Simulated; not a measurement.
# CrNO3, r2SCAN +U with spin-orbit coupling: a self-consistent calculation at fixed positions

Program: an electronic-structure code (development build), plane waves with its own PAW datasets. The cell is a known structure type with other elements put in, at an estimated volume. It was generated, and needn't be a real material.

## Input

Lengths are in Å, energies in eV and positions fractional. Keys for the starting density, mixing and convergence are left out.

```yaml
crystal:
  lattice:
    - [2.258925, 1.304195, 2.475683]
    - [-2.258925, 1.304195, 2.475683]
    - [0.0, -2.608382, 2.475683]
  atoms:
    - { symbol: Cr, position: [0.5, 0.5, 0.5], spin: 3, spin_axis: [0.0, -0.72532, 0.68842] }
    - { symbol: "N", position: [0.0617, 0.0616, 0.0617] }
    - { symbol: O, position: [0.9313, 0.9314, 0.3256] }
    - { symbol: O, position: [0.3256, 0.9313, 0.9314] }
    - { symbol: O, position: [0.9314, 0.3256, 0.9313] }
kpoints:
  mp_grid: { grid: [5, 5, 5], shift: [0.5, 0.5, 0.5] }
magnetization:
  noncollinear: true
  spin_orbit: true
scf:
  occupations: { method: methfessel_paxton, width: 0.107 }
hamiltonian:
  pseudopotentials: { kind: paw_fr }
  xc: r2scan
  hubbard:
    projectors: all-electron-ortho-atomic
    sites: [{ species: Cr, l: d, u_eff: 1.1 }]
basis:
  ecutwfc: 500
```

## Result

- Free energy: -5455.7223 eV per cell, -1091.1445 eV per atom (its zero depends on the PAW datasets)
- Energy extrapolated to zero smearing: -5455.7223 eV per cell
- Valence electrons: 37
- k-points at the start of the run: 125
- Spin: spinor wavefunctions
- Total spin moment of the cell: about (0.0, -3.6, 3.4) μB

Electrons near each atom are the smooth valence density's integral over a sphere (radii in Å: Cr 1.40, N 1.02, O 0.95). The spheres may overlap, only waves up to 11 Å⁻¹ are summed, and the values aren't ionic charges. The spin moments are the program's own, under a smooth weight round each atom that overlaps its neighbours', so an atom can show some of a neighbour's spin and they needn't add up to the total.

| Atom | Electrons | Spin moment (x, y, z), μB |
|---|---|---|
| Cr 1 | 13.15 | 0.00, -2.88, 2.74 |
| N 2 | 10.10 | 0.00, -0.13, 0.13 |
| O 3 | 6.79 | 0.00, -0.19, 0.18 |
| O 4 | 6.79 | 0.00, -0.19, 0.18 |
| O 5 | 6.79 | 0.00, -0.19, 0.18 |

Eigenvalues of the Hubbard occupation matrices (spin and orbital together):

- Cr 1 3d: 0.02 0.03 0.03 0.04 0.04 0.94 0.97 0.97 0.99 0.99

Long-wave Fourier components of the smooth valence density, as its integral over the cell times exp(-iG·r), in electrons:

| h k l | d, Å | Re | Im |
|---|---|---|---|
| 0 1 0 | 3.462 | -0.85 | -1.46 |
| 1 0 0 | 3.462 | -0.85 | -1.46 |
| 0 0 1 | 3.462 | -0.85 | -1.46 |
| 1 1 0 | 2.693 | 13.2 | -7.02 |
| 0 1 1 | 2.693 | 13.2 | -7.02 |
| 1 0 1 | 2.693 | 13.2 | -7.02 |
| 1 1 1 | 2.476 | -2.95 | -13.3 |
| 1 0 -1 | 2.259 | 7.75 | 0.00 |
| 0 1 -1 | 2.259 | 7.75 | 0.01 |
| 1 -1 0 | 2.259 | 7.75 | 0.00 |
| 1 1 -1 | 1.892 | -10.3 | -5.17 |
| 1 -1 1 | 1.892 | -10.3 | -5.18 |
| 1 -1 -1 | 1.892 | -10.3 | 5.17 |
| 0 2 0 | 1.731 | 8.73 | 4.82 |

This state isn't known to be the ground state.
